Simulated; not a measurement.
# Os2K3LuCl12, r2SCAN: a self-consistent calculation at fixed positions

Program: an electronic-structure code (development build), plane waves with its own PAW datasets. The cell is a crystal's, with a point defect. It was generated, and needn't be a real material.

## Input

Lengths are in Å, energies in eV and positions fractional. Keys for the starting density, mixing and convergence are left out.

```yaml
crystal:
  lattice:
    - [-5.100446, -0.031861, 5.045917]
    - [5.024363, 0.015819, 4.969833]
    - [0.047681, 10.060419, -0.016042]
  atoms:
    - { symbol: Os, position: [0.016974, 0.022946, 0.962363] }
    - { symbol: Os, position: [0.476668, 0.520518, 0.508518] }
    - { symbol: K, position: [0.971387, 0.49557, 0.215597] }
    - { symbol: K, position: [0.479336, 0.02825, 0.74412] }
    - { symbol: K, position: [0.035689, 0.475692, 0.748183] }
    - { symbol: Lu, position: [0.509072, 0.962307, 0.268302] }
    - { symbol: Cl, position: [0.294255, 0.722941, 0.493893] }
    - { symbol: Cl, position: [0.77385, 0.234367, 0.975701] }
    - { symbol: Cl, position: [0.988844, 0.948343, 0.231537] }
    - { symbol: Cl, position: [0.522318, 0.519384, 0.760198] }
    - { symbol: Cl, position: [0.268748, 0.7925, 0.022775] }
    - { symbol: Cl, position: [0.755036, 0.281517, 0.513341] }
    - { symbol: Cl, position: [0.046164, 0.981999, 0.727467] }
    - { symbol: Cl, position: [0.515763, 0.521518, 0.278336] }
    - { symbol: Cl, position: [0.242222, 0.267134, 0.020145] }
    - { symbol: Cl, position: [0.730231, 0.763581, 0.497251] }
    - { symbol: Cl, position: [0.237296, 0.279696, 0.501351] }
    - { symbol: Cl, position: [0.755329, 0.772755, 0.015696] }
kpoints:
  mp_grid: { grid: [3, 3, 2], shift: [0.0, 0.5, 0.0] }
magnetization:
  spin_polarized: false
scf:
  occupations: { method: fermi_dirac, width: 0.1122 }
  lower_state_search: "off"
hamiltonian:
  pseudopotentials: { kind: paw }
  xc: r2scan
basis:
  ecutwfc: 500
```

## Result

- Free energy: -55188.6016 eV per cell, -3066.0334 eV per atom (its zero depends on the PAW datasets)
- Energy extrapolated to zero smearing: -55188.3591 eV per cell
- Valence electrons: 168
- k-points at the start of the run: 10
- Spin: not polarised

Electrons near each atom are the smooth valence density's integral over a sphere (radii in Å: Os 1.40, K 1.40, Lu 1.40, Cl 1.28). The spheres may overlap, only waves up to 11 Å⁻¹ are summed, and the values aren't ionic charges.

| Atom | Electrons |
|---|---|
| Os 1 | 14.54 |
| Os 2 | 15.17 |
| K 3 | 7.79 |
| K 4 | 7.78 |
| K 5 | 7.78 |
| Lu 6 | 22.29 |
| Cl 7 | 6.71 |
| Cl 8 | 6.27 |
| Cl 9 | 6.16 |
| Cl 10 | 6.18 |
| Cl 11 | 6.19 |
| Cl 12 | 6.18 |
| Cl 13 | 6.21 |
| Cl 14 | 6.26 |
| Cl 15 | 6.21 |
| Cl 16 | 6.19 |
| Cl 17 | 6.22 |
| Cl 18 | 6.17 |

Long-wave Fourier components of the smooth valence density, as its integral over the cell times exp(-iG·r), in electrons:

| h k l | d, Å | Re | Im |
|---|---|---|---|
| 0 0 1 | 10.060 | -2.79 | -11.6 |
| 1 0 0 | 7.174 | -16.1 | -3.19 |
| 0 1 0 | 7.067 | 13.3 | 6.48 |
| 1 0 -1 | 5.866 | 28.5 | -15.8 |
| 1 0 1 | 5.817 | 38.2 | 17.1 |
| 0 1 1 | 5.795 | 38.9 | -15.7 |
| 0 1 -1 | 5.771 | 16.1 | 7.18 |
| 1 -1 0 | 5.062 | 7.20 | 12.2 |
| 0 0 2 | 5.030 | 5.61 | 2.71 |
| 1 1 0 | 5.007 | 4.67 | -11.5 |
| 1 -1 -1 | 4.539 | -4.81 | -20.5 |
| 1 -1 1 | 4.505 | 5.59 | 9.30 |
| 1 1 -1 | 4.488 | 1.60 | -20.2 |
| 1 1 1 | 4.477 | -2.50 | 16.0 |

This state isn't known to be the ground state.
